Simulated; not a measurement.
# TiC, a composed functional: a self-consistent calculation at fixed positions

Program: an electronic-structure code (development build), plane waves with its own PAW datasets. The cell is a known structure type with other elements put in, at an estimated volume. It was generated, and needn't be a real material.

## Input

Lengths are in Å, energies in eV and positions fractional. Keys for the starting density, mixing and convergence are left out.

```yaml
crystal:
  lattice:
    - [2.866208, 0.0, 0.0]
    - [-1.433104, 2.482212, 0.0]
    - [0.0, 0.0, 2.795553]
  atoms:
    - { symbol: Ti, position: [0.0, 0.0, 0.0] }
    - { symbol: C, position: [0.66667, 0.33333, 0.5] }
kpoints:
  mp_grid: { grid: [5, 5, 4], shift: [0, 0, 0] }
magnetization:
  spin_polarized: false
scf:
  occupations: { method: fermi_dirac }
hamiltonian:
  pseudopotentials: { kind: paw }
  xc: { exchange: pbesol, correlation: pbesol, exx: { coeff: 0.34 } }
basis:
  ecutwfc: 420
```

## Result

The hybrid ran on the mesh above. Its free energy and density were then corrected to a 7×7×6 mesh, by adding the change that a PBEsol run showed between the two meshes.

- Free energy: -2732.1636 eV per cell, -1366.0818 eV per atom (its zero depends on the PAW datasets)
- Valence electrons: 16
- k-points at the start of the run: 15
- Spin: not polarised

Electrons near each atom are the smooth valence density's integral over a sphere (radii in Å: Ti 1.40, C 1.06). The spheres may overlap, only waves up to 11 Å⁻¹ are summed, and the values aren't ionic charges.

| Atom | Electrons |
|---|---|
| Ti 1 | 11.63 |
| C 2 | 3.95 |

Long-wave Fourier components of the smooth valence density, as its integral over the cell times exp(-iG·r), in electrons:

| h k l | d, Å | Re | Im |
|---|---|---|---|
| 0 0 1 | 2.796 | 4.42 | 0.00 |
| 0 1 0 | 2.482 | 5.23 | -1.70 |
| 1 0 0 | 2.482 | 5.23 | 1.70 |
| 1 -1 0 | 2.482 | 5.23 | -1.70 |
| 0 1 1 | 1.856 | 4.78 | 0.75 |
| 0 1 -1 | 1.856 | 4.78 | 0.75 |
| 1 0 1 | 1.856 | 4.78 | -0.75 |
| 1 0 -1 | 1.856 | 4.78 | -0.75 |
| 1 -1 1 | 1.856 | 4.78 | 0.75 |
| 1 -1 -1 | 1.856 | 4.78 | 0.75 |
| 1 1 0 | 1.433 | 3.02 | 0.00 |
| 1 -2 0 | 1.433 | 3.02 | 0.00 |
| 2 -1 0 | 1.433 | 3.02 | 0.00 |
| 0 0 2 | 1.398 | 2.70 | 0.00 |

This state isn't known to be the ground state.
